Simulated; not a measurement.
# IPd3Se, PBE: a self-consistent calculation at fixed positions

Program: an electronic-structure code (development build), plane waves with its own PAW datasets. The cell is a crystal's, with a point defect. It was generated, and needn't be a real material.

## Input

Lengths are in Å, energies in eV and positions fractional. Keys for the starting density, mixing and convergence are left out.

```yaml
crystal:
  lattice:
    - [4.616406, 0.002878, 0.004507]
    - [0.002878, 4.640841, 0.00284]
    - [0.004507, 0.00284, 4.613228]
  atoms:
    - { symbol: I, position: [0.511027, 0.534481, 0.975329] }
    - { symbol: Pd, position: [0.006973, 0.545866, 0.476061] }
    - { symbol: Pd, position: [0.490825, 0.006495, 0.498467] }
    - { symbol: Se, position: [0.49304, 0.486397, 0.487939] }
    - { symbol: Pd, position: [0.003456, 0.025519, 0.003925] }
kpoints:
  mp_grid: { grid: [4, 4, 4], shift: [0.5, 0.0, 0.5] }
magnetization:
  spin_polarized: false
scf:
  occupations: { method: fermi_dirac }
  lower_state_search: "off"
hamiltonian:
  pseudopotentials: { kind: paw }
  xc: pbe
basis:
  ecutwfc: 420
```

## Result

- Free energy: -33895.0001 eV per cell, -6779.0000 eV per atom (its zero depends on the PAW datasets)
- Energy extrapolated to zero smearing: -33894.9552 eV per cell
- Valence electrons: 87
- k-points at the start of the run: 32
- Spin: not polarised

Electrons near each atom are the smooth valence density's integral over a sphere (radii in Å: I 1.40, Pd 1.40, Se 1.40). The spheres may overlap, only waves up to 11 Å⁻¹ are summed, and the values aren't ionic charges.

| Atom | Electrons |
|---|---|
| I 1 | 15.37 |
| Pd 2 | 17.40 |
| Pd 3 | 17.43 |
| Se 4 | 16.24 |
| Pd 5 | 16.94 |

Long-wave Fourier components of the smooth valence density, as its integral over the cell times exp(-iG·r), in electrons:

| h k l | d, Å | Re | Im |
|---|---|---|---|
| 0 1 0 | 4.641 | -10.8 | 2.93 |
| 1 0 0 | 4.616 | -11.5 | -1.50 |
| 0 0 1 | 4.613 | -14.8 | -1.71 |
| 1 1 0 | 3.275 | 9.69 | 0.05 |
| 0 1 1 | 3.274 | 12.6 | -1.08 |
| 1 -1 0 | 3.271 | 9.91 | -1.41 |
| 0 1 -1 | 3.270 | 12.5 | -2.26 |
| 1 0 1 | 3.266 | 13.0 | -0.61 |
| 1 0 -1 | 3.260 | 13.5 | 5.07 |
| 1 1 1 | 2.673 | 30.4 | -7.04 |
| 1 -1 1 | 2.669 | 29.3 | 8.74 |
| 1 1 -1 | 2.668 | 28.4 | -10.9 |
| 1 -1 -1 | 2.668 | 30.4 | 4.73 |
| 0 2 0 | 2.320 | 41.2 | -10.3 |

This state isn't known to be the ground state.
